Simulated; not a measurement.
# Cl6Ga2, HSE06: a self-consistent calculation at fixed positions

Program: an electronic-structure code (development build), plane waves with its own PAW datasets. The cell is strained, with displaced atoms. It was generated, and needn't be a real material.

## Input

Lengths are in Å, energies in eV and positions fractional. Keys for the starting density, mixing and convergence are left out.

```yaml
crystal:
  lattice:
    - [-7.8e-05, 6.790399, 0.000224]
    - [5.9182, -3.395267, -0.000303]
    - [-1.843491, 3.395033, -5.671868]
  atoms:
    - { symbol: Cl, position: [0.753623, 0.995883, 0.98602] }
    - { symbol: Cl, position: [0.236399, 0.015251, 0.032309] }
    - { symbol: Cl, position: [0.286448, 0.150922, 0.557616] }
    - { symbol: Cl, position: [0.693121, 0.847455, 0.438824] }
    - { symbol: Cl, position: [0.169615, 0.579369, 0.222741] }
    - { symbol: Cl, position: [0.846321, 0.472732, 0.811242] }
    - { symbol: Ga, position: [0.31706, 0.907004, 0.237194] }
    - { symbol: Ga, position: [0.659424, 0.077727, 0.757515] }
kpoints:
  mp_grid: { grid: [2, 2, 2], shift: [0, 0, 0] }
magnetization:
  spin_polarized: false
scf:
  occupations: { method: fermi_dirac }
hamiltonian:
  pseudopotentials: { kind: paw }
  xc: hse06
basis:
  ecutwfc: 420
```

## Result

The hybrid ran on the mesh above. Its free energy and density were then corrected to a 3×3×3 mesh, by adding the change that a PBE run showed between the two meshes.

- Free energy: -14055.8509 eV per cell, -1756.9814 eV per atom (its zero depends on the PAW datasets)
- Valence electrons: 68
- k-points at the start of the run: 8
- Spin: not polarised

Electrons near each atom are the smooth valence density's integral over a sphere (radii in Å: Cl 1.28, Ga 1.40). The spheres may overlap, only waves up to 11 Å⁻¹ are summed, and the values aren't ionic charges.

| Atom | Electrons |
|---|---|
| Cl 1 | 6.22 |
| Cl 2 | 6.25 |
| Cl 3 | 6.37 |
| Cl 4 | 6.39 |
| Cl 5 | 6.45 |
| Cl 6 | 6.19 |
| Ga 7 | 12.92 |
| Ga 8 | 12.36 |

Long-wave Fourier components of the smooth valence density, as its integral over the cell times exp(-iG·r), in electrons:

| h k l | d, Å | Re | Im |
|---|---|---|---|
| 0 0 1 | 5.672 | 5.12 | -1.06 |
| 0 1 0 | 5.628 | 26.5 | 2.32 |
| 1 0 0 | 5.546 | -7.27 | -1.28 |
| 1 -1 1 | 5.546 | -11.8 | -0.69 |
| 1 -1 0 | 4.869 | -19.2 | -1.03 |
| 1 0 1 | 4.868 | -21.2 | 0.01 |
| 0 1 -1 | 4.806 | -14.4 | 0.41 |
| 0 1 1 | 3.492 | 17.2 | -0.27 |
| 1 0 -1 | 3.430 | 25.2 | 1.48 |
| 1 -1 2 | 3.430 | 21.0 | 0.12 |
| 1 -2 1 | 3.411 | -9.23 | -0.56 |
| 1 1 0 | 3.411 | -8.69 | -0.12 |
| 2 -1 1 | 3.395 | 26.7 | 2.62 |
| 1 -1 -1 | 2.961 | -1.48 | -1.28 |

This state isn't known to be the ground state.
